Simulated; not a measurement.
# Ag2Sn2Dy2, PBE: a self-consistent calculation at fixed positions

Program: an electronic-structure code (development build), plane waves with its own PAW datasets. The cell matches entry 7209333 of the Crystallography Open Database, at 0.972 times its volume per atom.

## Input

Lengths are in Å, energies in eV and positions fractional. Keys for the starting density, mixing and convergence are left out.

```yaml
crystal:
  lattice:
    - [4.638074, 0.0, 0.0]
    - [-2.319037, 4.016693, 0.0]
    - [0.0, 0.0, 7.273545]
  atoms:
    - { symbol: Ag, position: [0.6667, 0.3333, 0.30797] }
    - { symbol: Ag, position: [0.3334, 0.6667, 0.80797] }
    - { symbol: Sn, position: [0.6667, 0.3333, 0.72] }
    - { symbol: Sn, position: [0.3334, 0.6667, 0.22] }
    - { symbol: Dy, position: [0.0, 0.0, 0.0] }
    - { symbol: Dy, position: [0.0, 0.0, 0.5] }
kpoints:
  mp_grid: { grid: [5, 5, 3], shift: [0.0, 0.0, 0.0] }
magnetization:
  spin_polarized: false
scf:
  occupations: { method: fermi_dirac }
  lower_state_search: "off"
hamiltonian:
  pseudopotentials: { kind: paw }
  xc: pbe
basis:
  ecutwfc: 420
```

## Result

- Free energy: -48436.2679 eV per cell, -8072.7113 eV per atom (its zero depends on the PAW datasets)
- Energy extrapolated to zero smearing: -48435.4759 eV per cell
- Valence electrons: 106
- k-points at the start of the run: 24
- Spin: not polarised

Electrons near each atom are the smooth valence density's integral over a sphere (radii in Å: Ag 1.40, Sn 1.40, Dy 1.40). The spheres may overlap, only waves up to 11 Å⁻¹ are summed, and the values aren't ionic charges.

| Atom | Electrons |
|---|---|
| Ag 1 | 18.23 |
| Ag 2 | 18.23 |
| Sn 3 | 12.44 |
| Sn 4 | 12.44 |
| Dy 5 | 17.92 |
| Dy 6 | 17.92 |

Long-wave Fourier components of the smooth valence density, as its integral over the cell times exp(-iG·r), in electrons:

| h k l | d, Å | Re | Im |
|---|---|---|---|
| 0 1 0 | 4.017 | 4.99 | 0.00 |
| 1 0 0 | 4.017 | 4.98 | 0.01 |
| 1 -1 0 | 4.017 | 4.98 | 0.01 |
| 0 0 2 | 3.637 | -10.3 | 12.0 |
| 0 1 1 | 3.516 | -6.85 | 11.7 |
| 0 1 -1 | 3.516 | 6.85 | 11.7 |
| 1 0 1 | 3.516 | 6.85 | -11.7 |
| 1 0 -1 | 3.516 | -6.86 | -11.7 |
| 1 -1 1 | 3.516 | -6.85 | 11.7 |
| 1 -1 -1 | 3.516 | 6.86 | 11.7 |
| 0 1 2 | 2.696 | 38.9 | -4.96 |
| 0 1 -2 | 2.696 | 38.9 | 4.96 |
| 1 0 2 | 2.696 | 38.9 | -4.97 |
| 1 0 -2 | 2.696 | 38.9 | 4.96 |

This state isn't known to be the ground state.
